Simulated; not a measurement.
# Fe4Si2F8, r2SCAN: a self-consistent calculation at fixed positions

Program: an electronic-structure code (development build), plane waves with its own PAW datasets. The cell is a known structure type with other elements put in, at an estimated volume. It was generated, and needn't be a real material.

## Input

Lengths are in Å, energies in eV and positions fractional. Keys for the starting density, mixing and convergence are left out.

```yaml
crystal:
  lattice:
    - [0.0, 4.26327772, 4.26327772]
    - [4.26327772, 0.0, 4.26327772]
    - [4.26327772, 4.26327772, 0.0]
  atoms:
    - { symbol: Fe, position: [0.625, 0.625, 0.625] }
    - { symbol: Fe, position: [0.125, 0.625, 0.625] }
    - { symbol: Fe, position: [0.625, 0.625, 0.125] }
    - { symbol: Fe, position: [0.625, 0.125, 0.625] }
    - { symbol: Si, position: [0.0, 0.0, 0.0] }
    - { symbol: Si, position: [0.25, 0.25, 0.25] }
    - { symbol: F, position: [0.368, 0.368, 0.368] }
    - { symbol: F, position: [0.354, 0.882, 0.882] }
    - { symbol: F, position: [0.368, 0.368, 0.896] }
    - { symbol: F, position: [0.882, 0.354, 0.882] }
    - { symbol: F, position: [0.896, 0.368, 0.368] }
    - { symbol: F, position: [0.882, 0.882, 0.882] }
    - { symbol: F, position: [0.368, 0.896, 0.368] }
    - { symbol: F, position: [0.882, 0.882, 0.354] }
kpoints:
  mp_grid: { grid: [4, 4, 4], shift: [0.0, 0.0, 0.0] }
magnetization:
  spin_polarized: false
scf:
  occupations: { method: fermi_dirac }
  lower_state_search: "off"
hamiltonian:
  pseudopotentials: { kind: paw }
  xc: r2scan
basis:
  ecutwfc: 500
```

## Result

- Free energy: -25680.4242 eV per cell, -1834.3160 eV per atom (its zero depends on the PAW datasets)
- Energy extrapolated to zero smearing: -25680.1329 eV per cell
- Valence electrons: 128
- k-points at the start of the run: 8
- Spin: not polarised

Electrons near each atom are the smooth valence density's integral over a sphere (radii in Å: Fe 1.40, Si 1.40, F 0.96). The spheres may overlap, only waves up to 11 Å⁻¹ are summed, and the values aren't ionic charges.

| Atom | Electrons |
|---|---|
| Fe 1 | 15.42 |
| Fe 2 | 15.42 |
| Fe 3 | 15.42 |
| Fe 4 | 15.42 |
| Si 5 | 5.39 |
| Si 6 | 5.39 |
| F 7 | 6.80 |
| F 8 | 6.80 |
| F 9 | 6.80 |
| F 10 | 6.80 |
| F 11 | 6.80 |
| F 12 | 6.80 |
| F 13 | 6.80 |
| F 14 | 6.80 |

Long-wave Fourier components of the smooth valence density, as its integral over the cell times exp(-iG·r), in electrons:

| h k l | d, Å | Re | Im |
|---|---|---|---|
| 0 0 1 | 4.923 | -15.1 | 15.1 |
| 0 1 0 | 4.923 | -15.1 | 15.1 |
| 1 0 0 | 4.923 | -15.1 | 15.1 |
| 1 1 1 | 4.923 | -15.1 | -15.1 |
| 0 1 -1 | 3.015 | 2.26 | 0.00 |
| 1 0 -1 | 3.015 | 2.26 | 0.00 |
| 1 1 2 | 3.015 | 2.26 | 0.00 |
| 1 2 1 | 3.015 | 2.26 | 0.00 |
| 1 -1 0 | 3.015 | 2.26 | 0.00 |
| 2 1 1 | 3.015 | 2.26 | 0.00 |
| 0 1 2 | 2.571 | 15.9 | 15.9 |
| 0 2 1 | 2.571 | 15.9 | 15.9 |
| 1 0 2 | 2.571 | 15.9 | 15.9 |
| 1 1 -1 | 2.571 | 15.9 | -15.9 |

This state isn't known to be the ground state.
